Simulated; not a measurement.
# Rh2La2In4, PBE: a self-consistent calculation at fixed positions

Program: an electronic-structure code (development build), plane waves with its own PAW datasets. The cell is strained, with displaced atoms. It was generated, and needn't be a real material.

## Input

Lengths are in Å, energies in eV and positions fractional. Keys for the starting density, mixing and convergence are left out.

```yaml
crystal:
  lattice:
    - [4.472513, 0.021043, 0.034617]
    - [2.212178, -5.126969, 0.036861]
    - [-0.06141, 0.030314, -7.929829]
  atoms:
    - { symbol: Rh, position: [0.783657, 0.430698, 0.756668] }
    - { symbol: Rh, position: [0.218082, 0.570877, 0.247788] }
    - { symbol: La, position: [0.058052, 0.866072, 0.741369] }
    - { symbol: La, position: [0.911523, 0.138014, 0.248992] }
    - { symbol: In, position: [0.35555, 0.314147, 0.950096] }
    - { symbol: In, position: [0.646436, 0.701708, 0.441322] }
    - { symbol: In, position: [0.633383, 0.704226, 0.050879] }
    - { symbol: In, position: [0.357667, 0.29273, 0.543203] }
kpoints:
  mp_grid: { grid: [5, 4, 3], shift: [0.5, 0.0, 0.5] }
magnetization:
  spin_polarized: false
scf:
  occupations: { method: fermi_dirac }
  lower_state_search: "off"
hamiltonian:
  pseudopotentials: { kind: paw }
  xc: pbe
basis:
  ecutwfc: 420
```

## Result

- Free energy: -47702.3260 eV per cell, -5962.7908 eV per atom (its zero depends on the PAW datasets)
- Energy extrapolated to zero smearing: -47702.2579 eV per cell
- Valence electrons: 108
- k-points at the start of the run: 31
- Spin: not polarised

Electrons near each atom are the smooth valence density's integral over a sphere (radii in Å: Rh 1.40, La 1.40, In 1.40). The spheres may overlap, only waves up to 11 Å⁻¹ are summed, and the values aren't ionic charges.

| Atom | Electrons |
|---|---|
| Rh 1 | 16.31 |
| Rh 2 | 16.36 |
| La 3 | 8.26 |
| La 4 | 8.28 |
| In 5 | 11.61 |
| In 6 | 11.59 |
| In 7 | 11.61 |
| In 8 | 11.58 |

Long-wave Fourier components of the smooth valence density, as its integral over the cell times exp(-iG·r), in electrons:

| h k l | d, Å | Re | Im |
|---|---|---|---|
| 0 0 1 | 7.929 | 0.49 | -1.19 |
| 0 1 0 | 5.137 | -29.5 | 0.30 |
| 0 1 -1 | 4.327 | -15.3 | 0.16 |
| 0 1 1 | 4.296 | 11.4 | 0.37 |
| 1 0 0 | 4.115 | -7.57 | 0.76 |
| 1 1 0 | 4.086 | -3.23 | 1.05 |
| 0 0 2 | 3.965 | -7.98 | 1.37 |
| 1 0 -1 | 3.669 | 10.4 | -1.06 |
| 1 1 -1 | 3.658 | -9.58 | -0.43 |
| 1 0 1 | 3.636 | -11.6 | 1.36 |
| 1 1 1 | 3.607 | 12.0 | -0.47 |
| 0 1 -2 | 3.150 | 6.16 | 1.16 |
| 0 1 2 | 3.127 | 7.39 | -2.65 |
| 1 0 -2 | 2.871 | -24.0 | -0.82 |

This state isn't known to be the ground state.
